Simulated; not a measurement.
# Y2O6Tl2, PBE: a self-consistent calculation at fixed positions

Program: an electronic-structure code (development build), plane waves with its own PAW datasets. The cell is a known structure type with other elements put in, then strained and with its atoms displaced. It was generated, and needn't be a real material.

## Input

Lengths are in Å, energies in eV and positions fractional. Keys for the starting density, mixing and convergence are left out.

```yaml
crystal:
  lattice:
    - [6.009144, 0.071973, 0.099136]
    - [-2.942241, 5.185413, -0.02379]
    - [0.040436, -3.456312, 5.051591]
  atoms:
    - { symbol: "Y", position: [0.010217, 0.013335, 0.002184] }
    - { symbol: "Y", position: [0.489623, 0.001496, 0.482291] }
    - { symbol: O, position: [0.821138, 0.514917, 0.74854] }
    - { symbol: O, position: [0.232359, 0.049235, 0.774553] }
    - { symbol: O, position: [0.697183, 0.935814, 0.756278] }
    - { symbol: O, position: [0.739357, 0.918536, 0.224784] }
    - { symbol: O, position: [0.203534, 0.515453, 0.255673] }
    - { symbol: O, position: [0.292272, 0.044161, 0.256723] }
    - { symbol: Tl, position: [0.243752, 0.487909, 0.74099] }
    - { symbol: Tl, position: [0.751505, 0.500451, 0.245533] }
kpoints:
  mp_grid: { grid: [4, 4, 4], shift: [0.0, 0.5, 0.0] }
magnetization:
  spin_polarized: false
scf:
  occupations: { method: gaussian, width: 0.0557 }
  lower_state_search: "off"
hamiltonian:
  pseudopotentials: { kind: paw }
  xc: pbe
basis:
  ecutwfc: 420
```

## Result

- Free energy: -33990.3202 eV per cell, -3399.0320 eV per atom (its zero depends on the PAW datasets)
- Energy extrapolated to zero smearing: -33990.3121 eV per cell
- Valence electrons: 84
- k-points at the start of the run: 32
- Spin: not polarised

Electrons near each atom are the smooth valence density's integral over a sphere (radii in Å: Y 1.40, O 0.95, Tl 1.40). The spheres may overlap, only waves up to 11 Å⁻¹ are summed, and the values aren't ionic charges.

| Atom | Electrons |
|---|---|
| Y 1 | 9.62 |
| Y 2 | 9.30 |
| O 3 | 5.52 |
| O 4 | 5.62 |
| O 5 | 5.51 |
| O 6 | 5.55 |
| O 7 | 5.58 |
| O 8 | 5.62 |
| Tl 9 | 10.95 |
| Tl 10 | 10.95 |

Long-wave Fourier components of the smooth valence density, as its integral over the cell times exp(-iG·r), in electrons:

| h k l | d, Å | Re | Im |
|---|---|---|---|
| 0 0 1 | 5.067 | 1.26 | -1.04 |
| 1 0 0 | 5.022 | 1.49 | -1.47 |
| 0 1 -1 | 4.923 | 0.70 | 0.48 |
| 1 -1 0 | 4.846 | 1.42 | -0.60 |
| 0 1 0 | 4.322 | 5.46 | 1.28 |
| 1 -1 1 | 4.312 | 5.84 | 1.71 |
| 1 0 -1 | 4.260 | 5.82 | -0.99 |
| 1 0 1 | 3.130 | 16.9 | 3.06 |
| 0 1 -2 | 3.059 | 16.2 | -4.98 |
| 1 1 -1 | 3.042 | 15.0 | -0.23 |
| 1 -1 -1 | 3.025 | 17.8 | -0.96 |
| 2 -1 0 | 3.003 | 14.3 | -0.64 |
| 1 -2 1 | 2.981 | 14.4 | 0.75 |
| 1 -1 2 | 2.646 | 1.74 | -1.29 |

This state isn't known to be the ground state.
